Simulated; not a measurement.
# Pt3S4Cs2, r2SCAN: a self-consistent calculation at fixed positions

Program: an electronic-structure code (development build), plane waves with its own PAW datasets. The cell is a slab in vacuum. It was generated, and needn't be a real material.

## Input

Lengths are in Å, energies in eV and positions fractional. Keys for the starting density, mixing and convergence are left out.

```yaml
crystal:
  lattice:
    - [6.226301, 0.0, 0.0]
    - [-3.019334, 5.482246, 0.0]
    - [0.0, 0.0, 18.484334]
  atoms:
    - { symbol: Pt, position: [0.917201, 0.945022, 0.035319] }
    - { symbol: S, position: [0.791695, 0.127181, 0.129601] }
    - { symbol: S, position: [0.640868, 0.301074, 0.329451] }
    - { symbol: S, position: [0.266273, 0.59672, 0.329817] }
    - { symbol: S, position: [0.104199, 0.797388, 0.121471] }
    - { symbol: Pt, position: [0.955257, 0.474177, 0.047807] }
    - { symbol: Pt, position: [0.429839, 0.942343, 0.049024] }
    - { symbol: Cs, position: [0.930008, 0.942741, 0.28926] }
    - { symbol: Cs, position: [0.438163, 0.451229, 0.162227] }
kpoints:
  mp_grid: { grid: [4, 4, 1], shift: [0.5, 0.0, 0.0] }
magnetization:
  spin_polarized: false
scf:
  occupations: { method: methfessel_paxton, width: 0.105 }
  lower_state_search: "off"
hamiltonian:
  pseudopotentials: { kind: paw }
  xc: r2scan
basis:
  ecutwfc: 500
```

## Result

- Free energy: -52602.6149 eV per cell, -5844.7350 eV per atom (its zero depends on the PAW datasets)
- Energy extrapolated to zero smearing: -52602.6115 eV per cell
- Valence electrons: 96
- k-points at the start of the run: 8
- Spin: not polarised

Electrons near each atom are the smooth valence density's integral over a sphere (radii in Å: Pt 1.40, S 1.32, Cs 1.40). The spheres may overlap, only waves up to 11 Å⁻¹ are summed, and the values aren't ionic charges.

| Atom | Electrons |
|---|---|
| Pt 1 | 16.80 |
| S 2 | 5.30 |
| S 3 | 4.87 |
| S 4 | 4.87 |
| S 5 | 5.57 |
| Pt 6 | 16.90 |
| Pt 7 | 16.89 |
| Cs 8 | 6.68 |
| Cs 9 | 6.70 |

Long-wave Fourier components of the smooth valence density, as its integral over the cell times exp(-iG·r), in electrons:

| h k l | d, Å | Re | Im |
|---|---|---|---|
| 0 0 1 | 18.484 | 56.0 | -48.9 |
| 0 0 2 | 9.242 | 26.8 | -31.5 |
| 0 0 3 | 6.161 | 32.6 | -36.6 |
| 0 1 0 | 5.482 | 12.4 | 7.68 |
| 1 0 0 | 5.454 | 15.1 | 6.10 |
| 1 -1 0 | 5.374 | -12.0 | 0.43 |
| 0 1 1 | 5.256 | 15.9 | 5.98 |
| 0 1 -1 | 5.256 | 12.8 | 10.1 |
| 1 0 1 | 5.231 | 16.2 | 1.01 |
| 1 0 -1 | 5.231 | 12.5 | 8.61 |
| 1 -1 1 | 5.161 | -12.1 | 1.32 |
| 1 -1 -1 | 5.161 | -13.3 | -2.53 |
| 0 1 2 | 4.715 | 15.6 | 0.11 |
| 0 1 -2 | 4.715 | 8.14 | 13.9 |

This state isn't known to be the ground state.
